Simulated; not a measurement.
# KScS2Mn2Fe4Si2, a composed functional +U: a self-consistent calculation at fixed positions

Program: an electronic-structure code (development build), plane waves with its own PAW datasets. The cell is a stack of two films. It was generated, and needn't be a real material.

## Input

Lengths are in Å, energies in eV and positions fractional. Keys for the starting density, mixing and convergence are left out.

```yaml
crystal:
  lattice:
    - [3.96344, 0.018775, -0.037567]
    - [1.997979, 3.531326, -0.062628]
    - [-0.141162, -0.190233, 14.780056]
  atoms:
    - { symbol: K, position: [0.279884, 0.66499, 0.407988] }
    - { symbol: Sc, position: [0.622528, 0.012572, 0.16219] }
    - { symbol: S, position: [0.956594, 0.349718, 0.260192] }
    - { symbol: S, position: [0.2745, 0.715722, 0.07278] }
    - { symbol: Mn, position: [0.447109, 0.993427, 0.54731] }
    - { symbol: Mn, position: [0.782164, 0.359868, 0.770974] }
    - { symbol: Fe, position: [0.78568, 0.320615, 0.607943] }
    - { symbol: Fe, position: [0.103829, 0.676613, 0.829994] }
    - { symbol: Fe, position: [0.446529, 0.99274, 0.718273] }
    - { symbol: Fe, position: [0.796649, 0.345514, 0.948356] }
    - { symbol: Si, position: [0.113515, 0.683348, 0.661753] }
    - { symbol: Si, position: [0.466051, 0.036868, 0.882905] }
kpoints:
  mp_grid: { grid: [5, 5, 2], shift: [0.5, 0.5, 0.5] }
magnetization:
  spin_polarized: false
scf:
  occupations: { method: fermi_dirac, width: 0.0122 }
  lower_state_search: "off"
hamiltonian:
  pseudopotentials: { kind: paw }
  xc:
    exchange: { pbe: { weight: 1.0, kappa: 0.927, mu: 0.2008 } }
    correlation: { pbe: { weight: 1.0, beta: 0.0666 } }
  hubbard:
    projectors: all-electron-ortho-atomic
    sites:
      - { species: Fe, l: d, u_eff: 1.24 }
      - { species: Mn, l: d, u_eff: 4.47 }
basis:
  ecutwfc: 420
```

## Result

- Free energy: -32404.8019 eV per cell, -2700.4002 eV per atom (its zero depends on the PAW datasets)
- Energy extrapolated to zero smearing: -32404.7967 eV per cell
- Valence electrons: 134
- k-points at the start of the run: 25
- Spin: not polarised

Electrons near each atom are the smooth valence density's integral over a sphere (radii in Å: K 1.40, Sc 1.40, S 1.32, Mn 1.40, Fe 1.40, Si 1.40). The spheres may overlap, only waves up to 11 Å⁻¹ are summed, and the values aren't ionic charges.

| Atom | Electrons |
|---|---|
| K 1 | 7.92 |
| Sc 2 | 9.37 |
| S 3 | 5.31 |
| S 4 | 5.31 |
| Mn 5 | 14.35 |
| Mn 6 | 14.85 |
| Fe 7 | 16.02 |
| Fe 8 | 16.03 |
| Fe 9 | 16.20 |
| Fe 10 | 15.45 |
| Si 11 | 3.73 |
| Si 12 | 3.63 |

Eigenvalues of the Hubbard occupation matrices (for one spin):

- Mn 5 3d: 0.10 0.11 0.86 0.90 0.95
- Mn 6 3d: 0.15 0.16 0.85 0.85 0.88
- Fe 7 3d: 0.66 0.69 0.72 0.73 0.76
- Fe 8 3d: 0.57 0.60 0.77 0.78 0.81
- Fe 9 3d: 0.58 0.61 0.74 0.79 0.82
- Fe 10 3d: 0.44 0.64 0.76 0.79 0.87

Long-wave Fourier components of the smooth valence density, as its integral over the cell times exp(-iG·r), in electrons:

| h k l | d, Å | Re | Im |
|---|---|---|---|
| 0 0 1 | 14.775 | -1.07 | 46.6 |
| 0 0 2 | 7.387 | -13.1 | -7.54 |
| 0 0 3 | 4.925 | -9.71 | 4.65 |
| 0 0 4 | 3.694 | 1.10 | -4.46 |
| 0 1 0 | 3.521 | 0.93 | -12.1 |
| 1 1 0 | 3.467 | 6.72 | -16.8 |
| 0 1 -1 | 3.445 | -20.7 | 4.10 |
| 1 0 0 | 3.440 | -7.53 | 15.2 |
| 0 1 1 | 3.406 | -3.78 | -3.19 |
| 1 1 -1 | 3.397 | -4.01 | 3.82 |
| 1 1 1 | 3.354 | 21.4 | 10.4 |
| 1 0 -1 | 3.354 | 23.4 | 7.31 |
| 1 0 1 | 3.348 | 5.50 | 9.31 |
| 0 1 -2 | 3.210 | 10.3 | 20.2 |

This state isn't known to be the ground state.
